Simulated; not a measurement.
# Mn2Ca2Ge2, r2SCAN with spin-orbit coupling: a self-consistent calculation at fixed positions

Program: an electronic-structure code (development build), plane waves with its own PAW datasets. The cell is a known structure type with other elements put in, at an estimated volume. It was generated, and needn't be a real material.

## Input

Lengths are in Å, energies in eV and positions fractional. Keys for the starting density, mixing and convergence are left out.

```yaml
crystal:
  lattice:
    - [4.181763, 0.0, 0.0]
    - [0.0, 4.181763, 0.0]
    - [0.0, 0.0, 6.338887]
  atoms:
    - { symbol: Mn, position: [0.0, 0.0, 0.0] }
    - { symbol: Mn, position: [0.5, 0.5, 0.0] }
    - { symbol: Ca, position: [0.5, 0.0, 0.727] }
    - { symbol: Ca, position: [0.0, 0.5, 0.273] }
    - { symbol: Ge, position: [0.5, 0.0, 0.28] }
    - { symbol: Ge, position: [0.0, 0.5, 0.72] }
kpoints:
  mp_grid: { grid: [4, 4, 3], shift: [0.5, 0.5, 0.0] }
magnetization:
  noncollinear: true
  spin_orbit: true
scf:
  occupations: { method: fermi_dirac, width: 0.0107 }
hamiltonian:
  pseudopotentials: { kind: paw_fr }
  xc: r2scan
basis:
  ecutwfc: 500
```

## Result

- Free energy: -20045.3387 eV per cell, -3340.8898 eV per atom (its zero depends on the PAW datasets)
- Energy extrapolated to zero smearing: -20045.3382 eV per cell
- Valence electrons: 78
- k-points at the start of the run: 6
- Spin: spinor wavefunctions, with every site's spin moment under 0.01 μB

Electrons near each atom are the smooth valence density's integral over a sphere (radii in Å: Mn 1.40, Ca 1.40, Ge 1.40). The spheres may overlap, only waves up to 11 Å⁻¹ are summed, and the values aren't ionic charges.

| Atom | Electrons |
|---|---|
| Mn 1 | 14.51 |
| Mn 2 | 14.51 |
| Ca 3 | 8.70 |
| Ca 4 | 8.70 |
| Ge 5 | 13.06 |
| Ge 6 | 13.06 |

Long-wave Fourier components of the smooth valence density, as its integral over the cell times exp(-iG·r), in electrons:

| h k l | d, Å | Re | Im |
|---|---|---|---|
| 0 0 1 | 6.339 | 20.3 | 0.00 |
| 0 1 1 | 3.491 | 0.00 | -8.16 |
| 0 1 -1 | 3.491 | 0.00 | 8.16 |
| 1 0 1 | 3.491 | 0.00 | 8.16 |
| 1 0 -1 | 3.491 | 0.00 | -8.16 |
| 0 0 2 | 3.169 | -8.36 | 0.00 |
| 1 1 0 | 2.957 | -9.75 | 0.00 |
| 1 -1 0 | 2.957 | -9.75 | 0.00 |
| 1 1 1 | 2.680 | 24.2 | 0.00 |
| 1 1 -1 | 2.680 | 24.2 | 0.00 |
| 1 -1 1 | 2.680 | 24.2 | 0.00 |
| 1 -1 -1 | 2.680 | 24.2 | 0.00 |
| 0 1 2 | 2.526 | 0.00 | 3.68 |
| 0 1 -2 | 2.526 | 0.00 | -3.68 |

A later search on this cell and these settings reached a state 653 meV per atom lower, so the state above isn't the ground state.
